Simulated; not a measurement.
# Y2Pt4, r2SCAN: a self-consistent calculation at fixed positions

Program: an electronic-structure code (development build), plane waves with its own PAW datasets. The cell is disordered. It was generated, and needn't be a real material.

## Input

Lengths are in Å, energies in eV and positions fractional. Keys for the starting density, mixing and convergence are left out.

```yaml
crystal:
  lattice:
    - [3.957539, -0.483433, -0.438715]
    - [0.386197, 5.151237, -1.011734]
    - [0.212769, 0.084129, 5.891018]
  atoms:
    - { symbol: "Y", position: [0.057937, 0.33687, 0.941944] }
    - { symbol: "Y", position: [0.94186, 0.890437, 0.205393] }
    - { symbol: Pt, position: [0.005474, 0.429778, 0.429234] }
    - { symbol: Pt, position: [0.403702, 0.773004, 0.868823] }
    - { symbol: Pt, position: [0.517183, 0.236323, 0.596131] }
    - { symbol: Pt, position: [0.877836, 0.862365, 0.65823] }
kpoints:
  mp_grid: { grid: [5, 4, 3], shift: [0.0, 0.5, 0.0] }
magnetization:
  spin_polarized: false
scf:
  occupations: { method: cold, width: 0.0122 }
  lower_state_search: "off"
hamiltonian:
  pseudopotentials: { kind: paw }
  xc: r2scan
basis:
  ecutwfc: 500
```

## Result

- Free energy: -57869.3191 eV per cell, -9644.8865 eV per atom (its zero depends on the PAW datasets)
- Energy extrapolated to zero smearing: -57869.3191 eV per cell
- Valence electrons: 94
- k-points at the start of the run: 30
- Spin: not polarised

Electrons near each atom are the smooth valence density's integral over a sphere (radii in Å: Y 1.40, Pt 1.40). The spheres may overlap, only waves up to 11 Å⁻¹ are summed, and the values aren't ionic charges.

| Atom | Electrons |
|---|---|
| Y 1 | 9.04 |
| Y 2 | 9.02 |
| Pt 3 | 17.25 |
| Pt 4 | 17.31 |
| Pt 5 | 17.21 |
| Pt 6 | 17.45 |

Long-wave Fourier components of the smooth valence density, as its integral over the cell times exp(-iG·r), in electrons:

| h k l | d, Å | Re | Im |
|---|---|---|---|
| 0 0 1 | 5.785 | -14.4 | 21.4 |
| 0 1 0 | 5.178 | 1.66 | 3.16 |
| 0 1 -1 | 4.253 | 11.7 | 7.45 |
| 1 0 0 | 3.997 | 11.5 | 2.60 |
| 0 1 1 | 3.557 | -2.10 | 22.4 |
| 1 0 -1 | 3.420 | -5.69 | 3.99 |
| 1 -1 0 | 3.224 | -4.53 | 5.17 |
| 1 0 1 | 3.170 | -5.76 | -25.3 |
| 1 1 0 | 3.107 | -7.24 | 9.31 |
| 1 1 -1 | 2.954 | 13.7 | -22.6 |
| 0 0 2 | 2.893 | 4.74 | 0.09 |
| 1 -1 1 | 2.873 | -0.14 | 15.6 |
| 1 -1 -1 | 2.764 | -0.07 | 11.9 |
| 0 1 -2 | 2.741 | -8.28 | 0.71 |

This state isn't known to be the ground state.
